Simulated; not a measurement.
# IrF5Ba, a composed functional: a self-consistent calculation at fixed positions

Program: an electronic-structure code (development build), plane waves with its own PAW datasets. The cell is a crystal's, with a point defect. It was generated, and needn't be a real material.

## Input

Lengths are in Å, energies in eV and positions fractional. Keys for the starting density, mixing and convergence are left out.

```yaml
crystal:
  lattice:
    - [3.688169, 2.094879, 2.418707]
    - [-3.610421, 2.021626, 2.364692]
    - [-0.024565, -4.101049, 2.378114]
  atoms:
    - { symbol: Ir, position: [0.983049, 0.992156, 0.995586] }
    - { symbol: F, position: [0.945908, 0.25762, 0.318018] }
    - { symbol: F, position: [0.335845, 0.938947, 0.240697] }
    - { symbol: F, position: [0.756891, 0.660943, 0.062273] }
    - { symbol: F, position: [0.063995, 0.760673, 0.69212] }
    - { symbol: F, position: [0.674609, 0.080641, 0.760304] }
    - { symbol: Ba, position: [0.505262, 0.511875, 0.513413] }
kpoints:
  mp_grid: { grid: [4, 4, 4], shift: [0.0, 0.0, 0.5] }
magnetization:
  spin_polarized: false
scf:
  occupations: { method: fermi_dirac }
  lower_state_search: "off"
hamiltonian:
  pseudopotentials: { kind: paw }
  xc: { exchange: pbe, correlation: pbe }
basis:
  ecutwfc: 420
```

## Result

- Free energy: -21927.6504 eV per cell, -3132.5215 eV per atom (its zero depends on the PAW datasets)
- Energy extrapolated to zero smearing: -21927.5979 eV per cell
- Valence electrons: 62
- k-points at the start of the run: 32
- Spin: not polarised

Electrons near each atom are the smooth valence density's integral over a sphere (radii in Å: Ir 1.40, F 0.96, Ba 1.40). The spheres may overlap, only waves up to 11 Å⁻¹ are summed, and the values aren't ionic charges.

| Atom | Electrons |
|---|---|
| Ir 1 | 16.82 |
| F 2 | 6.75 |
| F 3 | 6.71 |
| F 4 | 6.76 |
| F 5 | 6.82 |
| F 6 | 6.78 |
| Ba 7 | 7.33 |

Long-wave Fourier components of the smooth valence density, as its integral over the cell times exp(-iG·r), in electrons:

| h k l | d, Å | Re | Im |
|---|---|---|---|
| 1 0 0 | 4.780 | 13.1 | 7.90 |
| 0 1 0 | 4.673 | 15.5 | 5.84 |
| 0 0 1 | 4.660 | 8.80 | -1.45 |
| 1 -1 0 | 3.648 | 6.92 | -2.97 |
| 1 0 -1 | 3.610 | 15.7 | 6.47 |
| 0 1 -1 | 3.547 | 17.4 | 3.75 |
| 1 0 1 | 3.118 | 5.67 | 6.43 |
| 1 1 0 | 3.101 | 12.3 | -1.96 |
| 0 1 1 | 3.097 | 7.90 | 6.30 |
| 1 -1 -1 | 2.881 | 9.28 | -1.54 |
| 1 -1 1 | 2.865 | 13.0 | -3.80 |
| 1 1 -1 | 2.833 | 20.9 | -4.41 |
| 2 0 0 | 2.390 | 6.83 | 1.81 |
| 1 1 1 | 2.387 | -17.8 | 3.27 |

This state isn't known to be the ground state.
